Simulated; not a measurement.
# OsO2, PBE: a self-consistent calculation at fixed positions

Program: an electronic-structure code (development build), plane waves with its own PAW datasets. The system is an isolated atom, molecule or cluster in a periodic box.

## Input

Lengths are in Å, energies in eV and positions fractional. Keys for the starting density, mixing and convergence are left out.

```yaml
crystal:
  lattice:
    - [11.385556, 0.0, 0.0]
    - [0.0, 11.385556, 0.0]
    - [0.0, 0.0, 11.385556]
  atoms:
    - { symbol: Os, position: [0.5, 0.5, 0.5] }
    - { symbol: O, position: [0.5, 0.5, 0.673761668] }
    - { symbol: O, position: [0.5, 0.5, 0.326238332] }
kpoints:
  mp_grid: { grid: [1, 1, 1], shift: [0.0, 0.0, 0.0] }
magnetization:
  spin_polarized: false
scf:
  occupations: { method: fermi_dirac }
  lower_state_search: "off"
hamiltonian:
  pseudopotentials: { kind: paw }
  xc: pbe
basis:
  ecutwfc: 420
```

## Result

- Free energy: -12509.8585 eV per cell, -4169.9528 eV per atom (its zero depends on the PAW datasets)
- Energy extrapolated to zero smearing: -12509.6941 eV per cell
- Valence electrons: 28
- k-points at the start of the run: 1
- Spin: not polarised

Electrons near each atom are the smooth valence density's integral over a sphere (radii in Å: Os 1.40, O 0.95). The spheres may overlap, only waves up to 11 Å⁻¹ are summed, and the values aren't ionic charges.

| Atom | Electrons |
|---|---|
| Os 1 | 14.36 |
| O 2 | 5.38 |
| O 3 | 5.38 |

Long-wave Fourier components of the smooth valence density, as its integral over the cell times exp(-iG·r), in electrons:

| h k l | d, Å | Re | Im |
|---|---|---|---|
| 0 0 1 | 11.386 | -20.4 | 0.00 |
| 0 1 0 | 11.386 | -27.0 | 0.00 |
| 1 0 0 | 11.386 | -27.0 | 0.00 |
| 0 1 1 | 8.051 | 19.6 | 0.00 |
| 0 1 -1 | 8.051 | 19.6 | 0.00 |
| 1 0 1 | 8.051 | 19.6 | 0.00 |
| 1 0 -1 | 8.051 | 19.6 | 0.00 |
| 1 1 0 | 8.051 | 26.1 | 0.00 |
| 1 -1 0 | 8.051 | 26.1 | 0.00 |
| 1 1 1 | 6.574 | -18.9 | 0.00 |
| 1 1 -1 | 6.574 | -18.9 | 0.00 |
| 1 -1 1 | 6.574 | -18.9 | 0.00 |
| 1 -1 -1 | 6.574 | -18.9 | 0.00 |
| 0 0 2 | 5.693 | 6.45 | 0.00 |

This state isn't known to be the ground state.
